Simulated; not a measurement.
# Cu2F4H4, PBEsol +U: a self-consistent calculation at fixed positions

Program: an electronic-structure code (development build), plane waves with its own PAW datasets. The cell is a known structure type with other elements put in, then strained and with its atoms displaced. It was generated, and needn't be a real material.

## Input

Lengths are in Å, energies in eV and positions fractional. Keys for the starting density, mixing and convergence are left out.

```yaml
crystal:
  lattice:
    - [2.927012, -0.020279, -0.010023]
    - [1.499951, -5.525242, 0.001135]
    - [0.017877, 0.0061, -5.252622]
  atoms:
    - { symbol: Cu, position: [0.181547, 0.636918, 0.74384] }
    - { symbol: Cu, position: [0.822679, 0.368074, 0.257132] }
    - { symbol: F, position: [0.57348, 0.881098, 0.747605] }
    - { symbol: F, position: [0.459959, 0.113292, 0.26079] }
    - { symbol: F, position: [0.772666, 0.399411, 0.801774] }
    - { symbol: F, position: [0.184956, 0.610876, 0.297838] }
    - { symbol: H, position: [0.487223, 0.994492, 0.585727] }
    - { symbol: H, position: [0.488937, 0.002482, 0.086905] }
    - { symbol: H, position: [0.895196, 0.198776, 0.801974] }
    - { symbol: H, position: [0.10599, 0.796962, 0.313457] }
kpoints:
  mp_grid: { grid: [6, 3, 4], shift: [0.5, 0.0, 0.0] }
magnetization:
  spin_polarized: true
  magnetic_field: -141.11
scf:
  occupations: { method: fermi_dirac }
hamiltonian:
  pseudopotentials: { kind: paw }
  xc: pbesol
  hubbard:
    projectors: all-electron-ortho-atomic
    sites: [{ species: Cu, l: d, u: 3.53, j: 0.62 }]
basis:
  ecutwfc: 420
```

## Result

- Free energy: -16432.9272 eV per cell, -1643.2927 eV per atom (its zero depends on the PAW datasets)
- Energy extrapolated to zero smearing: -16432.9048 eV per cell
- Valence electrons: 70
- k-points at the start of the run: 36
- Spin: collinear, with every site's spin moment under 0.01 μB

Electrons near each atom are the smooth valence density's integral over a sphere (radii in Å: Cu 1.40, F 0.96, H 0.66). The spheres may overlap, only waves up to 11 Å⁻¹ are summed, and the values aren't ionic charges.

| Atom | Electrons |
|---|---|
| Cu 1 | 18.91 |
| Cu 2 | 18.76 |
| F 3 | 6.80 |
| F 4 | 6.76 |
| F 5 | 6.77 |
| F 6 | 6.81 |
| H 7 | 0.78 |
| H 8 | 0.70 |
| H 9 | 0.70 |
| H 10 | 0.84 |

Long-wave Fourier components of the smooth valence density, as its integral over the cell times exp(-iG·r), in electrons:

| h k l | d, Å | Re | Im |
|---|---|---|---|
| 0 1 0 | 5.515 | -21.5 | 0.84 |
| 0 0 1 | 5.253 | -1.85 | 0.01 |
| 0 1 -1 | 3.808 | 24.0 | -2.49 |
| 0 1 1 | 3.799 | -23.3 | -2.35 |
| 1 1 0 | 2.838 | 5.33 | 0.82 |
| 1 0 0 | 2.819 | 5.23 | 1.16 |
| 0 2 0 | 2.757 | 0.44 | -0.03 |
| 0 0 2 | 2.626 | -45.5 | 6.28 |
| 1 1 1 | 2.503 | -12.1 | -1.61 |
| 1 0 1 | 2.492 | 11.2 | 1.82 |
| 1 1 -1 | 2.491 | 12.5 | -4.12 |
| 1 0 -1 | 2.477 | -12.1 | 4.05 |
| 0 2 -1 | 2.444 | -8.11 | 3.37 |
| 0 2 1 | 2.439 | 8.75 | 2.18 |

This state isn't known to be the ground state.
